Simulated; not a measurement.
# Mn2Bi2, PBE: a self-consistent calculation at fixed positions

Program: an electronic-structure code (development build), plane waves with its own PAW datasets. The cell is strained, with displaced atoms. It was generated, and needn't be a real material.

## Input

Lengths are in Å, energies in eV and positions fractional. Keys for the starting density, mixing and convergence are left out.

```yaml
crystal:
  lattice:
    - [4.256816, 0.013429, 0.048353]
    - [-2.116779, 3.674203, -0.029861]
    - [0.068819, -0.009341, 6.082732]
  atoms:
    - { symbol: Mn, position: [0.964631, 0.953302, 0.014072] }
    - { symbol: Mn, position: [0.002848, 0.989065, 0.520601] }
    - { symbol: Bi, position: [0.338783, 0.67584, 0.253096] }
    - { symbol: Bi, position: [0.738966, 0.374601, 0.712254] }
kpoints:
  mp_grid: { grid: [5, 5, 3], shift: [0.5, 0.0, 0.0] }
magnetization:
  spin_polarized: false
scf:
  occupations: { method: fermi_dirac }
  lower_state_search: "off"
hamiltonian:
  pseudopotentials: { kind: paw }
  xc: pbe
basis:
  ecutwfc: 420
```

## Result

- Free energy: -32586.9430 eV per cell, -8146.7357 eV per atom (its zero depends on the PAW datasets)
- Energy extrapolated to zero smearing: -32586.7517 eV per cell
- Valence electrons: 60
- k-points at the start of the run: 38
- Spin: not polarised

Electrons near each atom are the smooth valence density's integral over a sphere (radii in Å: Mn 1.40, Bi 1.40). The spheres may overlap, only waves up to 11 Å⁻¹ are summed, and the values aren't ionic charges.

| Atom | Electrons |
|---|---|
| Mn 1 | 14.15 |
| Mn 2 | 14.38 |
| Bi 3 | 12.85 |
| Bi 4 | 12.91 |

Long-wave Fourier components of the smooth valence density, as the integral over the cell of the density times exp(-iG·r), in electrons:

| h k l | d, Å | Re | Im |
|---|---|---|---|
| 0 0 1 | 6.082 | -3.14 | 0.21 |
| 1 0 0 | 3.695 | 17.2 | 3.82 |
| 0 1 0 | 3.681 | 11.7 | 5.96 |
| 1 -1 0 | 3.674 | 11.9 | -0.87 |
| 1 0 1 | 3.183 | -15.0 | 5.08 |
| 1 -1 1 | 3.175 | 14.7 | 0.95 |
| 0 1 -1 | 3.153 | -12.2 | 5.09 |
| 0 1 1 | 3.144 | 14.2 | 2.14 |
| 1 0 -1 | 3.133 | 14.7 | -3.52 |
| 1 -1 -1 | 3.116 | -11.6 | 2.02 |
| 0 0 2 | 3.041 | 5.29 | -7.94 |
| 1 0 2 | 2.369 | 23.5 | -2.15 |
| 1 -1 2 | 2.367 | 20.9 | -4.60 |
| 0 1 -2 | 2.348 | 24.2 | 3.58 |

This state isn't known to be the ground state. Spin polarisation was switched off, and a magnetic state may lie much lower.
